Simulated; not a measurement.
# KCrS2O8, a composed functional: a self-consistent calculation at fixed positions

Program: an electronic-structure code (development build), plane waves with its own PAW datasets. The cell is a known structure type with other elements put in, then strained and with its atoms displaced. It was generated, and needn't be a real material.

## Input

Lengths are in Å, energies in eV and positions fractional. Keys for the starting density, mixing and convergence are left out.

```yaml
crystal:
  lattice:
    - [4.58675, -0.123777, 0.003699]
    - [-2.400569, 3.946312, -0.028864]
    - [0.006257, -0.052762, 7.789876]
  atoms:
    - { symbol: K, position: [0.955074, 0.98291, 0.991289] }
    - { symbol: Cr, position: [0.994958, 0.998688, 0.486771] }
    - { symbol: S, position: [0.385172, 0.670123, 0.223186] }
    - { symbol: S, position: [0.628244, 0.290778, 0.769021] }
    - { symbol: O, position: [0.33089, 0.678901, 0.018315] }
    - { symbol: O, position: [0.664217, 0.322731, 0.966067] }
    - { symbol: O, position: [0.330451, 0.349648, 0.301069] }
    - { symbol: O, position: [0.69151, 0.973535, 0.320583] }
    - { symbol: O, position: [0.011006, 0.676994, 0.323164] }
    - { symbol: O, position: [0.336886, 0.295378, 0.669912] }
    - { symbol: O, position: [0.042039, 0.664129, 0.672612] }
    - { symbol: O, position: [0.668342, 0.037911, 0.682256] }
kpoints:
  mp_grid: { grid: [5, 5, 3], shift: [0.5, 0.0, 0.0] }
magnetization:
  spin_polarized: false
scf:
  occupations: { method: fermi_dirac }
  lower_state_search: "off"
hamiltonian:
  pseudopotentials: { kind: paw }
  xc: { exchange: r2scan, correlation: pbe }
basis:
  ecutwfc: 500
```

## Result

- Free energy: -11275.9089 eV per cell, -939.6591 eV per atom (its zero depends on the PAW datasets)
- Energy extrapolated to zero smearing: -11275.8239 eV per cell
- Valence electrons: 83
- k-points at the start of the run: 38
- Spin: not polarised

Electrons near each atom are the smooth valence density's integral over a sphere (radii in Å: K 1.40, Cr 1.40, S 1.32, O 0.95). The spheres may overlap, only waves up to 11 Å⁻¹ are summed, and the values aren't ionic charges.

| Atom | Electrons |
|---|---|
| K 1 | 7.98 |
| Cr 2 | 13.53 |
| S 3 | 7.99 |
| S 4 | 8.52 |
| O 5 | 5.72 |
| O 6 | 5.83 |
| O 7 | 5.93 |
| O 8 | 5.95 |
| O 9 | 5.59 |
| O 10 | 5.88 |
| O 11 | 5.54 |
| O 12 | 6.03 |

Long-wave Fourier components of the smooth valence density, as its integral over the cell times exp(-iG·r), in electrons:

| h k l | d, Å | Re | Im |
|---|---|---|---|
| 0 0 1 | 7.789 | -6.70 | -0.43 |
| 1 -1 0 | 4.043 | 7.84 | 1.55 |
| 0 0 2 | 3.895 | 0.65 | 1.73 |
| 0 1 0 | 3.880 | 10.5 | 0.13 |
| 1 0 0 | 3.854 | 7.44 | 0.84 |
| 1 -1 1 | 3.600 | -0.84 | -3.86 |
| 1 -1 -1 | 3.577 | -17.6 | 6.52 |
| 0 1 -1 | 3.492 | -17.8 | -0.68 |
| 1 0 -1 | 3.463 | -5.93 | 2.89 |
| 0 1 1 | 3.454 | -0.27 | 1.46 |
| 1 0 1 | 3.446 | -14.9 | 0.06 |
| 1 -1 2 | 2.816 | 11.7 | 3.17 |
| 1 -1 -2 | 2.794 | 8.47 | -2.59 |
| 0 1 -2 | 2.768 | 10.0 | 0.07 |

This state isn't known to be the ground state.
